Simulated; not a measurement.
# Al2S8P2, r2SCAN: a self-consistent calculation at fixed positions

Program: an electronic-structure code (development build), plane waves with its own PAW datasets. The cell is a known structure type with other elements put in, at an estimated volume, with no exact symmetry. It was generated, and needn't be a real material.

## Input

Lengths are in Å, energies in eV and positions fractional. Keys for the starting density, mixing and convergence are left out.

```yaml
crystal:
  lattice:
    - [5.42565255, 0.01688105, 0.00966919]
    - [0.01706105, 5.50796246, -0.0047615]
    - [0.01559819, -0.0075997, 8.72824399]
  atoms:
    - { symbol: Al, position: [0.457645, 0.978165, 0.509307] }
    - { symbol: S, position: [0.19158, 0.266619, 0.12805] }
    - { symbol: S, position: [0.840688, 0.744143, 0.120867] }
    - { symbol: S, position: [0.197457, 0.724438, 0.847074] }
    - { symbol: S, position: [0.8229, 0.223795, 0.892079] }
    - { symbol: Al, position: [0.026105, 0.013345, 0.9773] }
    - { symbol: S, position: [0.737118, 0.760979, 0.609218] }
    - { symbol: S, position: [0.249372, 0.212607, 0.633331] }
    - { symbol: S, position: [0.792685, 0.225932, 0.373292] }
    - { symbol: S, position: [0.220376, 0.803825, 0.372244] }
    - { symbol: P, position: [0.029291, 0.53001, 0.019792] }
    - { symbol: P, position: [0.967515, 0.014688, 0.514686] }
kpoints:
  mp_grid: { grid: [4, 3, 2], shift: [0.5, 0.0, 0.0] }
magnetization:
  spin_polarized: false
scf:
  occupations: { method: fermi_dirac }
  lower_state_search: "off"
hamiltonian:
  pseudopotentials: { kind: paw }
  xc: r2scan
basis:
  ecutwfc: 500
```

## Result

- Free energy: -9847.3186 eV per cell, -820.6099 eV per atom (its zero depends on the PAW datasets)
- Energy extrapolated to zero smearing: -9847.3186 eV per cell
- Valence electrons: 64
- k-points at the start of the run: 12
- Spin: not polarised

Electrons near each atom are the smooth valence density's integral over a sphere (radii in Å: Al 1.40, S 1.32, P 1.39). The spheres may overlap, only waves up to 11 Å⁻¹ are summed, and the values aren't ionic charges.

| Atom | Electrons |
|---|---|
| Al 1 | 3.24 |
| S 2 | 5.74 |
| S 3 | 5.88 |
| S 4 | 5.56 |
| S 5 | 5.71 |
| Al 6 | 3.81 |
| S 7 | 5.56 |
| S 8 | 5.55 |
| S 9 | 5.54 |
| S 10 | 5.58 |
| P 11 | 6.02 |
| P 12 | 5.52 |

Long-wave Fourier components of the smooth valence density, as the integral over the cell of the density times exp(-iG·r), in electrons:

| h k l | d, Å | Re | Im |
|---|---|---|---|
| 0 0 1 | 8.728 | -0.37 | 0.27 |
| 0 1 0 | 5.508 | 6.59 | 0.19 |
| 1 0 0 | 5.426 | 16.5 | -1.40 |
| 0 1 -1 | 4.662 | -8.06 | -1.38 |
| 0 1 1 | 4.654 | -9.18 | 0.08 |
| 1 0 1 | 4.615 | 7.38 | -2.70 |
| 1 0 -1 | 4.601 | 5.91 | 1.11 |
| 0 0 2 | 4.364 | 8.17 | -0.95 |
| 1 1 0 | 3.877 | 0.31 | 0.23 |
| 1 -1 0 | 3.853 | 0.17 | 1.03 |
| 1 1 1 | 3.545 | -2.49 | 2.69 |
| 1 1 -1 | 3.542 | -2.48 | 2.69 |
| 1 -1 1 | 3.530 | -4.09 | 1.44 |
| 1 -1 -1 | 3.520 | -2.04 | -0.15 |

This state isn't known to be the ground state.
